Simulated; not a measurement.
# PSm3In, r2SCAN: a self-consistent calculation at fixed positions

Program: an electronic-structure code (development build), plane waves with its own PAW datasets. The cell is a known structure type with other elements put in, at an estimated volume. It was generated, and needn't be a real material.

## Input

Lengths are in Å, energies in eV and positions fractional. Keys for the starting density, mixing and convergence are left out.

```yaml
crystal:
  lattice:
    - [5.2639, 0.0, 0.0]
    - [0.0, 5.2639, 0.0]
    - [0.0, 0.0, 5.2639]
  atoms:
    - { symbol: P, position: [0.5, 0.5, 0.5] }
    - { symbol: Sm, position: [0.5, 0.5, 0.0] }
    - { symbol: Sm, position: [0.0, 0.5, 0.5] }
    - { symbol: Sm, position: [0.5, 0.0, 0.5] }
    - { symbol: In, position: [0.0, 0.0, 0.0] }
kpoints:
  mp_grid: { grid: [4, 4, 4], shift: [0.5, 0.5, 0.5] }
magnetization:
  spin_polarized: false
scf:
  occupations: { method: fermi_dirac }
  lower_state_search: standard
hamiltonian:
  pseudopotentials: { kind: paw }
  xc: r2scan
basis:
  ecutwfc: 500
```

## Result

- Free energy: -31133.9659 eV per cell, -6226.7932 eV per atom (its zero depends on the PAW datasets)
- Energy extrapolated to zero smearing: -31133.6745 eV per cell
- Valence electrons: 66
- k-points at the start of the run: 32 (the crystal's symmetry wasn't imposed)
- Spin: not polarised

Electrons near each atom are the smooth valence density's integral over a sphere (radii in Å: P 1.39, Sm 1.40, In 1.40). The spheres may overlap, only waves up to 11 Å⁻¹ are summed, and the values aren't ionic charges.

| Atom | Electrons |
|---|---|
| P 1 | 5.12 |
| Sm 2 | 13.76 |
| Sm 3 | 13.76 |
| Sm 4 | 13.75 |
| In 5 | 11.39 |

Long-wave Fourier components of the smooth valence density, as its integral over the cell times exp(-iG·r), in electrons:

| h k l | d, Å | Re | Im |
|---|---|---|---|
| 0 0 1 | 5.264 | -5.63 | 0.00 |
| 0 1 0 | 5.264 | -5.66 | 0.00 |
| 1 0 0 | 5.264 | -5.63 | 0.00 |
| 0 1 1 | 3.722 | 1.43 | 0.00 |
| 0 1 -1 | 3.722 | 1.42 | 0.00 |
| 1 0 1 | 3.722 | 1.44 | 0.00 |
| 1 0 -1 | 3.722 | 1.44 | 0.00 |
| 1 1 0 | 3.722 | 1.43 | 0.00 |
| 1 -1 0 | 3.722 | 1.42 | 0.00 |
| 1 1 1 | 3.039 | 32.0 | 0.00 |
| 1 1 -1 | 3.039 | 32.0 | 0.00 |
| 1 -1 1 | 3.039 | 32.0 | 0.00 |
| 1 -1 -1 | 3.039 | 32.0 | 0.00 |
| 0 0 2 | 2.632 | 30.6 | 0.00 |

This state isn't known to be the ground state.
